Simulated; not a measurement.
# Ba2BiYGa6, PBE: a self-consistent calculation at fixed positions

Program: an electronic-structure code (development build), plane waves with its own PAW datasets. The cell is a known structure type with other elements put in, at an estimated volume. It was generated, and needn't be a real material.

## Input

Lengths are in Å, energies in eV and positions fractional. Keys for the starting density, mixing and convergence are left out.

```yaml
crystal:
  lattice:
    - [0.0, 4.735313, 4.735313]
    - [4.735313, 0.0, 4.735313]
    - [4.735313, 4.735313, 0.0]
  atoms:
    - { symbol: Ba, position: [0.25, 0.25, 0.25] }
    - { symbol: Ba, position: [0.75, 0.75, 0.75] }
    - { symbol: Bi, position: [0.0, 0.0, 0.0] }
    - { symbol: "Y", position: [0.5, 0.5, 0.5] }
    - { symbol: Ga, position: [0.754, 0.246, 0.246] }
    - { symbol: Ga, position: [0.246, 0.754, 0.246] }
    - { symbol: Ga, position: [0.246, 0.754, 0.754] }
    - { symbol: Ga, position: [0.754, 0.246, 0.754] }
    - { symbol: Ga, position: [0.246, 0.246, 0.754] }
    - { symbol: Ga, position: [0.754, 0.754, 0.246] }
kpoints:
  mp_grid: { grid: [4, 4, 4], shift: [0.0, 0.0, 0.0] }
magnetization:
  spin_polarized: false
scf:
  occupations: { method: fermi_dirac }
  lower_state_search: "off"
hamiltonian:
  pseudopotentials: { kind: paw }
  xc: pbe
basis:
  ecutwfc: 420
```

## Result

- Free energy: -50833.5808 eV per cell, -5083.3581 eV per atom (its zero depends on the PAW datasets)
- Energy extrapolated to zero smearing: -50833.5097 eV per cell
- Valence electrons: 124
- k-points at the start of the run: 8
- Spin: not polarised

Electrons near each atom are the smooth valence density's integral over a sphere (radii in Å: Ba 1.40, Bi 1.40, Y 1.40, Ga 1.40). The spheres may overlap, only waves up to 11 Å⁻¹ are summed, and the values aren't ionic charges.

| Atom | Electrons |
|---|---|
| Ba 1 | 7.51 |
| Ba 2 | 7.51 |
| Bi 3 | 13.79 |
| Y 4 | 9.83 |
| Ga 5 | 12.39 |
| Ga 6 | 12.39 |
| Ga 7 | 12.39 |
| Ga 8 | 12.39 |
| Ga 9 | 12.39 |
| Ga 10 | 12.39 |

Long-wave Fourier components of the smooth valence density, as its integral over the cell times exp(-iG·r), in electrons:

| h k l | d, Å | Re | Im |
|---|---|---|---|
| 0 0 1 | 5.468 | 4.99 | 0.00 |
| 0 1 0 | 5.468 | 4.99 | 0.00 |
| 1 0 0 | 5.468 | 4.99 | 0.00 |
| 1 1 1 | 5.468 | 4.99 | 0.00 |
| 0 1 1 | 4.735 | 28.7 | 0.00 |
| 1 0 1 | 4.735 | 28.7 | 0.00 |
| 1 1 0 | 4.735 | 28.7 | 0.00 |
| 0 1 -1 | 3.348 | 3.82 | 0.00 |
| 1 0 -1 | 3.348 | 3.82 | 0.00 |
| 1 1 2 | 3.348 | 3.82 | 0.00 |
| 1 2 1 | 3.348 | 3.82 | 0.00 |
| 1 -1 0 | 3.348 | 3.82 | 0.00 |
| 2 1 1 | 3.348 | 3.82 | 0.00 |
| 0 1 2 | 2.856 | 2.10 | 0.00 |

This state isn't known to be the ground state.
